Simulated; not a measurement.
# Ga2ZnNa6, a composed functional: a self-consistent calculation at fixed positions

Program: an electronic-structure code (development build), plane waves with its own PAW datasets. The cell is a known structure type with other elements put in, at an estimated volume. It was generated, and needn't be a real material.

## Input

Lengths are in Å, energies in eV and positions fractional. Keys for the starting density, mixing and convergence are left out.

```yaml
crystal:
  lattice:
    - [0.0, 5.321312, 0.0]
    - [4.898586, -2.660656, 0.0]
    - [1.271493, 0.0, -8.967615]
  atoms:
    - { symbol: Ga, position: [0.14474, 0.28948, 0.75097] }
    - { symbol: Ga, position: [0.85526, 0.71052, 0.24903] }
    - { symbol: Zn, position: [0.0, 0.0, 0.0] }
    - { symbol: Na, position: [0.4703, 0.9406, 0.7247] }
    - { symbol: Na, position: [0.5297, 0.0594, 0.2753] }
    - { symbol: Na, position: [0.2926, 0.5852, 0.0705] }
    - { symbol: Na, position: [0.7074, 0.4148, 0.9295] }
    - { symbol: Na, position: [0.1736, 0.3472, 0.4092] }
    - { symbol: Na, position: [0.8264, 0.6528, 0.5908] }
kpoints:
  mp_grid: { grid: [3, 3, 1], shift: [0, 0, 0] }
magnetization:
  spin_polarized: false
scf:
  occupations: { method: fermi_dirac, width: 0.0234 }
hamiltonian:
  pseudopotentials: { kind: paw }
  xc:
    exchange: pbe
    correlation: pbe
    exx: { coeff: 0.384, omega: 0.126 }
basis:
  ecutwfc: 420
```

## Result

The hybrid ran on the mesh above. Its free energy and density were then corrected to a 4×4×2 mesh, by adding the change that a PBE run showed between the two meshes.

- Free energy: -19806.0530 eV per cell, -2200.6726 eV per atom (its zero depends on the PAW datasets)
- Valence electrons: 92
- k-points at the start of the run: 4
- Spin: not polarised

Electrons near each atom are the smooth valence density's integral over a sphere (radii in Å: Ga 1.40, Zn 1.40, Na 1.40). The spheres may overlap, only waves up to 11 Å⁻¹ are summed, and the values aren't ionic charges.

| Atom | Electrons |
|---|---|
| Ga 1 | 11.82 |
| Ga 2 | 11.82 |
| Zn 3 | 11.17 |
| Na 4 | 8.29 |
| Na 5 | 8.29 |
| Na 6 | 8.30 |
| Na 7 | 8.30 |
| Na 8 | 8.25 |
| Na 9 | 8.25 |

Long-wave Fourier components of the smooth valence density, as its integral over the cell times exp(-iG·r), in electrons:

| h k l | d, Å | Re | Im |
|---|---|---|---|
| 0 0 1 | 8.968 | 9.95 | 0.00 |
| 0 1 0 | 4.850 | -3.02 | 0.00 |
| 1 0 0 | 4.665 | 11.7 | 0.00 |
| 1 -1 0 | 4.665 | 11.7 | 0.00 |
| 0 1 1 | 4.541 | 15.7 | 0.00 |
| 0 0 2 | 4.484 | -10.3 | 0.00 |
| 1 0 1 | 4.258 | 9.13 | 0.00 |
| 1 -1 -1 | 4.258 | 9.13 | 0.00 |
| 0 1 -1 | 4.036 | -8.47 | 0.00 |
| 1 0 -1 | 4.029 | -3.25 | 0.00 |
| 1 -1 1 | 4.029 | -3.25 | 0.00 |
| 0 1 2 | 3.550 | 8.34 | 0.00 |
| 1 0 2 | 3.348 | 10.7 | 0.00 |
| 1 -1 -2 | 3.348 | 10.7 | 0.00 |

This state isn't known to be the ground state.
